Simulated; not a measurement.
# Au2TiIn, PBE: a self-consistent calculation at fixed positions

Program: an electronic-structure code (development build), plane waves with its own PAW datasets. The cell is a known structure type with other elements put in, then strained and with its atoms displaced. It was generated, and needn't be a real material.

## Input

Lengths are in Å, energies in eV and positions fractional. Keys for the starting density, mixing and convergence are left out.

```yaml
crystal:
  lattice:
    - [-0.005343, 3.256356, 3.258286]
    - [3.268854, -0.023486, 3.276429]
    - [3.240301, 3.245946, 0.005067]
  atoms:
    - { symbol: Au, position: [0.222786, 0.243215, 0.28337] }
    - { symbol: Au, position: [0.782015, 0.783831, 0.664607] }
    - { symbol: Ti, position: [0.518647, 0.563463, 0.47939] }
    - { symbol: In, position: [0.989395, 0.991614, 0.022682] }
kpoints:
  mp_grid: { grid: [5, 5, 5], shift: [0.0, 0.0, 0.5] }
magnetization:
  spin_polarized: false
scf:
  occupations: { method: fermi_dirac }
  lower_state_search: "off"
hamiltonian:
  pseudopotentials: { kind: paw }
  xc: pbe
basis:
  ecutwfc: 420
```

## Result

- Free energy: -34396.2934 eV per cell, -8599.0733 eV per atom (its zero depends on the PAW datasets)
- Energy extrapolated to zero smearing: -34396.2613 eV per cell
- Valence electrons: 63
- k-points at the start of the run: 63
- Spin: not polarised

Electrons near each atom are the smooth valence density's integral over a sphere (radii in Å: Au 1.40, Ti 1.40, In 1.40). The spheres may overlap, only waves up to 11 Å⁻¹ are summed, and the values aren't ionic charges.

| Atom | Electrons |
|---|---|
| Au 1 | 18.06 |
| Au 2 | 18.14 |
| Ti 3 | 10.95 |
| In 4 | 11.77 |

Long-wave Fourier components of the smooth valence density, as its integral over the cell times exp(-iG·r), in electrons:

| h k l | d, Å | Re | Im |
|---|---|---|---|
| 0 1 0 | 3.793 | 4.66 | 3.53 |
| 1 0 0 | 3.765 | 5.61 | 1.53 |
| 1 1 1 | 3.757 | 2.74 | 3.14 |
| 0 0 1 | 3.749 | -9.48 | -4.01 |
| 1 1 0 | 3.265 | -9.02 | -0.52 |
| 1 0 1 | 3.263 | -8.57 | -4.20 |
| 0 1 1 | 3.257 | -8.74 | -4.75 |
| 1 -1 0 | 2.317 | 28.7 | 2.88 |
| 1 2 1 | 2.314 | 27.2 | -4.21 |
| 0 1 -1 | 2.312 | 25.4 | -5.54 |
| 2 1 1 | 2.303 | 27.9 | -1.63 |
| 1 0 -1 | 2.298 | 25.5 | -2.82 |
| 1 1 2 | 2.293 | 26.3 | 1.18 |
| 1 -1 1 | 1.976 | -3.91 | -3.50 |

This state isn't known to be the ground state.
